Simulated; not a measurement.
# LuS2Rb, r2SCAN: a self-consistent calculation at fixed positions

Program: an electronic-structure code (development build), plane waves with its own PAW datasets. The cell is a slab in vacuum. It was generated, and needn't be a real material.

## Input

Lengths are in Å, energies in eV and positions fractional. Keys for the starting density, mixing and convergence are left out.

```yaml
crystal:
  lattice:
    - [4.106273, 0.0, 0.0]
    - [-1.974742, 7.881344, 0.0]
    - [0.0, 0.0, 12.623105]
  atoms:
    - { symbol: Lu, position: [0.888743, 0.44634, 0.254323] }
    - { symbol: S, position: [0.471316, 0.672135, 0.173406] }
    - { symbol: S, position: [0.772667, 0.292913, 0.022835] }
    - { symbol: Rb, position: [0.121342, 0.960458, 0.1006] }
kpoints:
  mp_grid: { grid: [5, 3, 1], shift: [0.5, 0.0, 0.0] }
magnetization:
  spin_polarized: false
scf:
  occupations: { method: fermi_dirac, width: 0.0973 }
  lower_state_search: "off"
hamiltonian:
  pseudopotentials: { kind: paw }
  xc: r2scan
basis:
  ecutwfc: 500
```

## Result

- Free energy: -19834.2792 eV per cell, -4958.5698 eV per atom (its zero depends on the PAW datasets)
- Energy extrapolated to zero smearing: -19834.2113 eV per cell
- Valence electrons: 46
- k-points at the start of the run: 8
- Spin: not polarised

Electrons near each atom are the smooth valence density's integral over a sphere (radii in Å: Lu 1.40, S 1.32, Rb 1.40). The spheres may overlap, only waves up to 11 Å⁻¹ are summed, and the values aren't ionic charges.

| Atom | Electrons |
|---|---|
| Lu 1 | 22.52 |
| S 2 | 5.18 |
| S 3 | 4.96 |
| Rb 4 | 7.46 |

Long-wave Fourier components of the smooth valence density, as the integral over the cell of the density times exp(-iG·r), in electrons:

| h k l | d, Å | Re | Im |
|---|---|---|---|
| 0 0 1 | 12.623 | 14.8 | -35.1 |
| 0 1 0 | 7.881 | -18.4 | -6.17 |
| 0 1 1 | 6.685 | 0.79 | 18.0 |
| 0 1 -1 | 6.685 | 6.45 | -20.7 |
| 0 0 2 | 6.312 | -18.0 | -11.5 |
| 0 1 2 | 4.926 | 25.5 | -4.13 |
| 0 1 -2 | 4.926 | 17.8 | 5.50 |
| 0 0 3 | 4.208 | -0.78 | 13.1 |
| 1 0 0 | 3.983 | 15.5 | 11.8 |
| 1 -1 0 | 3.964 | -17.8 | -8.25 |
| 0 2 0 | 3.941 | 14.7 | 13.4 |
| 1 0 1 | 3.799 | 11.6 | -13.7 |
| 1 0 -1 | 3.799 | -8.43 | 13.7 |
| 1 -1 1 | 3.782 | -6.66 | 13.4 |

This state isn't known to be the ground state.
